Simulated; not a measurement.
# Rb4Se6Ge2, PBE: a self-consistent calculation at fixed positions

Program: an electronic-structure code (development build), plane waves with its own PAW datasets. The cell is strained, with displaced atoms. It was generated, and needn't be a real material.

## Input

Lengths are in Å, energies in eV and positions fractional. Keys for the starting density, mixing and convergence are left out.

```yaml
crystal:
  lattice:
    - [-0.046363, 7.21003, 0.067288]
    - [6.896841, -3.650139, -0.055616]
    - [-1.284647, 3.535766, -8.197125]
  atoms:
    - { symbol: Rb, position: [0.805609, 0.430147, 0.822565] }
    - { symbol: Rb, position: [0.171332, 0.547046, 0.18388] }
    - { symbol: Se, position: [0.091467, 0.811688, 0.595378] }
    - { symbol: Se, position: [0.901159, 0.183055, 0.395419] }
    - { symbol: Ge, position: [0.100314, 0.048828, 0.822182] }
    - { symbol: Ge, position: [0.874626, 0.937404, 0.184164] }
    - { symbol: Se, position: [0.29923, 0.019585, 0.002223] }
    - { symbol: Se, position: [0.723634, 0.999767, 0.00107] }
    - { symbol: Rb, position: [0.586863, 0.807554, 0.630229] }
    - { symbol: Rb, position: [0.416255, 0.196353, 0.371153] }
    - { symbol: Se, position: [0.284544, 0.370211, 0.777719] }
    - { symbol: Se, position: [0.680362, 0.623263, 0.221697] }
kpoints:
  mp_grid: { grid: [3, 3, 3], shift: [0.0, 0.5, 0.5] }
magnetization:
  spin_polarized: false
scf:
  occupations: { method: cold, width: 0.0439 }
  lower_state_search: "off"
hamiltonian:
  pseudopotentials: { kind: paw }
  xc: pbe
basis:
  ecutwfc: 420
```

## Result

- Free energy: -54483.7345 eV per cell, -4540.3112 eV per atom (its zero depends on the PAW datasets)
- Energy extrapolated to zero smearing: -54483.7345 eV per cell
- Valence electrons: 160
- k-points at the start of the run: 14
- Spin: not polarised

Electrons near each atom are the smooth valence density's integral over a sphere (radii in Å: Rb 1.40, Se 1.40, Ge 1.40). The spheres may overlap, only waves up to 11 Å⁻¹ are summed, and the values aren't ionic charges.

| Atom | Electrons |
|---|---|
| Rb 1 | 7.46 |
| Rb 2 | 7.46 |
| Se 3 | 15.05 |
| Se 4 | 15.10 |
| Ge 5 | 13.04 |
| Ge 6 | 13.10 |
| Se 7 | 14.92 |
| Se 8 | 15.01 |
| Rb 9 | 7.44 |
| Rb 10 | 7.46 |
| Se 11 | 15.08 |
| Se 12 | 15.12 |

Long-wave Fourier components of the smooth valence density, as its integral over the cell times exp(-iG·r), in electrons:

| h k l | d, Å | Re | Im |
|---|---|---|---|
| 0 0 1 | 8.234 | 17.9 | -1.28 |
| 0 1 0 | 6.797 | 35.4 | -2.06 |
| 1 -1 1 | 6.085 | 18.9 | 0.35 |
| 1 0 0 | 6.083 | 20.3 | 1.97 |
| 1 -1 0 | 5.869 | 31.1 | 3.15 |
| 1 0 1 | 5.744 | 24.8 | 3.60 |
| 0 1 -1 | 5.671 | 9.40 | -2.77 |
| 0 1 1 | 4.897 | 23.3 | -2.15 |
| 1 0 -1 | 4.334 | -41.4 | -1.89 |
| 1 -1 2 | 4.284 | -41.4 | -4.50 |
| 0 0 2 | 4.117 | -12.7 | 0.70 |
| 1 -1 -1 | 4.064 | -2.67 | 1.47 |
| 1 0 2 | 3.981 | -1.83 | 1.30 |
| 1 -2 1 | 3.863 | 8.27 | -0.97 |

This state isn't known to be the ground state.
